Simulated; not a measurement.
# Mg2O2, PBE: a self-consistent calculation at fixed positions

Program: an electronic-structure code (development build), plane waves with its own PAW datasets. The cell is a crystal's, with a point defect. It was generated, and needn't be a real material.

## Input

Lengths are in Å, energies in eV and positions fractional. Keys for the starting density, mixing and convergence are left out.

```yaml
crystal:
  lattice:
    - [-2.163083, 4.458223, 2.168511]
    - [2.118308, -0.032623, 2.188982]
    - [2.099205, 2.203932, -0.01352]
  atoms:
    - { symbol: Mg, position: [0.000679, 0.983477, 0.005958] }
    - { symbol: O, position: [0.500734, 0.50141, 0.997527] }
    - { symbol: Mg, position: [0.266874, 0.753977, 0.505275] }
    - { symbol: O, position: [0.736514, 0.245206, 0.529853] }
kpoints:
  mp_grid: { grid: [4, 7, 7], shift: [0.0, 0.0, 0.0] }
magnetization:
  spin_polarized: false
scf:
  occupations: { method: fermi_dirac, width: 0.0769 }
  lower_state_search: "off"
hamiltonian:
  pseudopotentials: { kind: paw }
  xc: pbe
basis:
  ecutwfc: 420
```

## Result

- Free energy: -4975.7824 eV per cell, -1243.9456 eV per atom (its zero depends on the PAW datasets)
- Energy extrapolated to zero smearing: -4975.7668 eV per cell
- Valence electrons: 32
- k-points at the start of the run: 99
- Spin: not polarised

Electrons near each atom are the smooth valence density's integral over a sphere (radii in Å: Mg 1.40, O 0.95). The spheres may overlap, only waves up to 11 Å⁻¹ are summed, and the values aren't ionic charges.

| Atom | Electrons |
|---|---|
| Mg 1 | 9.53 |
| O 2 | 5.48 |
| Mg 3 | 9.68 |
| O 4 | 5.44 |

Long-wave Fourier components of the smooth valence density, as its integral over the cell times exp(-iG·r), in electrons:

| h k l | d, Å | Re | Im |
|---|---|---|---|
| 1 0 0 | 5.045 | 1.71 | -3.06 |
| 1 0 1 | 2.660 | 3.13 | 2.28 |
| 0 1 0 | 2.648 | 2.86 | 3.35 |
| 0 1 1 | 2.558 | 2.81 | -2.22 |
| 1 -1 0 | 2.537 | -0.01 | -0.29 |
| 2 0 0 | 2.522 | 0.19 | 0.81 |
| 0 0 1 | 2.508 | 0.06 | 0.65 |
| 1 1 1 | 2.488 | 0.09 | 1.81 |
| 2 0 1 | 2.224 | 18.7 | -1.79 |
| 1 1 0 | 2.191 | 18.6 | 0.15 |
| 1 -1 -1 | 2.120 | 18.2 | 0.04 |
| 2 -1 0 | 2.014 | 4.20 | 2.02 |
| 2 1 1 | 2.004 | 4.34 | 2.91 |
| 1 0 -1 | 1.979 | 3.96 | 3.10 |

This state isn't known to be the ground state.
